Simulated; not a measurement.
# Ba2I2F2, PBE: a self-consistent calculation at fixed positions

Program: an electronic-structure code (development build), plane waves with its own PAW datasets. The cell matches entry 9011175 of the Crystallography Open Database, at 0.989 times its volume per atom.

## Input

Lengths are in Å, energies in eV and positions fractional. Keys for the starting density, mixing and convergence are left out.

```yaml
crystal:
  lattice:
    - [4.636751, 0.0, 0.0]
    - [0.0, 4.636751, 0.0]
    - [0.0, 0.0, 7.932491]
  atoms:
    - { symbol: Ba, position: [0.25, 0.25, 0.1704] }
    - { symbol: Ba, position: [0.75, 0.75, 0.8296] }
    - { symbol: I, position: [0.25, 0.25, 0.6522] }
    - { symbol: I, position: [0.75, 0.75, 0.3478] }
    - { symbol: F, position: [0.75, 0.25, 0.0] }
    - { symbol: F, position: [0.25, 0.75, 0.0] }
kpoints:
  mp_grid: { grid: [4, 4, 3], shift: [0.0, 0.0, 0.0] }
magnetization:
  spin_polarized: false
scf:
  occupations: { method: fermi_dirac }
  lower_state_search: "off"
hamiltonian:
  pseudopotentials: { kind: paw }
  xc: pbe
basis:
  ecutwfc: 420
```

## Result

- Free energy: -28553.4208 eV per cell, -4758.9035 eV per atom (its zero depends on the PAW datasets)
- Energy extrapolated to zero smearing: -28553.4208 eV per cell
- Valence electrons: 68
- k-points at the start of the run: 12
- Spin: not polarised

Electrons near each atom are the smooth valence density's integral over a sphere (radii in Å: Ba 1.40, I 1.40, F 0.96). The spheres may overlap, only waves up to 11 Å⁻¹ are summed, and the values aren't ionic charges.

| Atom | Electrons |
|---|---|
| Ba 1 | 7.34 |
| Ba 2 | 7.34 |
| I 3 | 15.17 |
| I 4 | 15.17 |
| F 5 | 6.70 |
| F 6 | 6.70 |

Long-wave Fourier components of the smooth valence density, as its integral over the cell times exp(-iG·r), in electrons:

| h k l | d, Å | Re | Im |
|---|---|---|---|
| 0 0 1 | 7.933 | 3.48 | 0.00 |
| 0 1 1 | 4.003 | 11.3 | 0.00 |
| 0 1 -1 | 4.003 | -11.3 | 0.00 |
| 1 0 1 | 4.003 | 11.3 | 0.00 |
| 1 0 -1 | 4.003 | -11.3 | 0.00 |
| 0 0 2 | 3.966 | -1.55 | 0.00 |
| 1 1 0 | 3.279 | -18.2 | 0.00 |
| 1 -1 0 | 3.279 | 18.2 | 0.00 |
| 1 1 1 | 3.030 | 19.5 | 0.00 |
| 1 1 -1 | 3.030 | 19.5 | 0.00 |
| 1 -1 1 | 3.030 | -19.5 | 0.00 |
| 1 -1 -1 | 3.030 | -19.5 | 0.00 |
| 0 1 2 | 3.014 | -25.0 | 0.00 |
| 0 1 -2 | 3.014 | 25.0 | 0.00 |

This state isn't known to be the ground state.
